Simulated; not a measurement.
# Ba3As3Na3, a composed functional: a self-consistent calculation at fixed positions

Program: an electronic-structure code (development build), plane waves with its own PAW datasets. The cell is a known structure type with other elements put in, then strained and with its atoms displaced. It was generated, and needn't be a real material.

## Input

Lengths are in Å, energies in eV and positions fractional. Keys for the starting density, mixing and convergence are left out.

```yaml
crystal:
  lattice:
    - [3.97241, 6.951754, -0.064351]
    - [-4.292367, 7.136482, 0.045305]
    - [-0.064578, -0.006476, 4.99891]
  atoms:
    - { symbol: Ba, position: [0.562396, 0.432023, 0.500648] }
    - { symbol: Ba, position: [0.4261, 0.994639, 0.493658] }
    - { symbol: Ba, position: [0.986289, 0.593872, 0.483482] }
    - { symbol: As, position: [0.345567, 0.328652, 0.024093] }
    - { symbol: As, position: [0.665332, 0.666146, 0.995359] }
    - { symbol: Na, position: [0.236587, 0.767377, 0.018628] }
    - { symbol: Na, position: [0.762455, 0.005755, 0.018755] }
    - { symbol: Na, position: [0.002645, 0.245661, 0.003462] }
    - { symbol: As, position: [0.01725, 0.998799, 0.510829] }
kpoints:
  mp_grid: { grid: [2, 2, 2], shift: [0, 0, 0] }
magnetization:
  spin_polarized: false
scf:
  occupations: { method: gaussian, width: 0.0292 }
hamiltonian:
  pseudopotentials: { kind: paw }
  xc: { exchange: pbe, correlation: pbe, exx: { coeff: 0.092 } }
basis:
  ecutwfc: 420
```

## Result

The hybrid ran on the mesh above. Its free energy and density were then corrected to a 3×3×4 mesh, by adding the change that a PBE run showed between the two meshes.

- Free energy: -36889.8499 eV per cell, -4098.8722 eV per atom (its zero depends on the PAW datasets)
- Valence electrons: 102
- k-points at the start of the run: 8
- Spin: not polarised

Electrons near each atom are the smooth valence density's integral over a sphere (radii in Å: Ba 1.40, As 1.40, Na 1.40). The spheres may overlap, only waves up to 11 Å⁻¹ are summed, and the values aren't ionic charges.

| Atom | Electrons |
|---|---|
| Ba 1 | 7.34 |
| Ba 2 | 7.35 |
| Ba 3 | 7.34 |
| As 4 | 13.96 |
| As 5 | 13.97 |
| Na 6 | 8.29 |
| Na 7 | 8.27 |
| Na 8 | 8.27 |
| As 9 | 13.93 |

Long-wave Fourier components of the smooth valence density, as the integral over the cell of the density times exp(-iG·r), in electrons:

| h k l | d, Å | Re | Im |
|---|---|---|---|
| 0 1 0 | 7.266 | 3.85 | 0.93 |
| 1 1 0 | 7.039 | 4.01 | -1.12 |
| 1 0 0 | 6.986 | 2.04 | -0.99 |
| 0 0 1 | 4.998 | 17.2 | -3.60 |
| 1 2 0 | 4.161 | 24.2 | 3.31 |
| 0 1 1 | 4.159 | -12.6 | -0.68 |
| 1 -1 0 | 4.128 | 24.3 | 1.24 |
| 1 0 -1 | 4.112 | -10.1 | 0.66 |
| 1 1 -1 | 4.082 | -14.0 | -0.39 |
| 0 1 -1 | 4.077 | -10.6 | -2.20 |
| 1 1 1 | 4.068 | -8.26 | 2.02 |
| 1 0 1 | 4.019 | -13.5 | 2.62 |
| 2 1 0 | 4.003 | 22.1 | -8.84 |
| 0 2 0 | 3.633 | 1.90 | -0.04 |

This state isn't known to be the ground state.
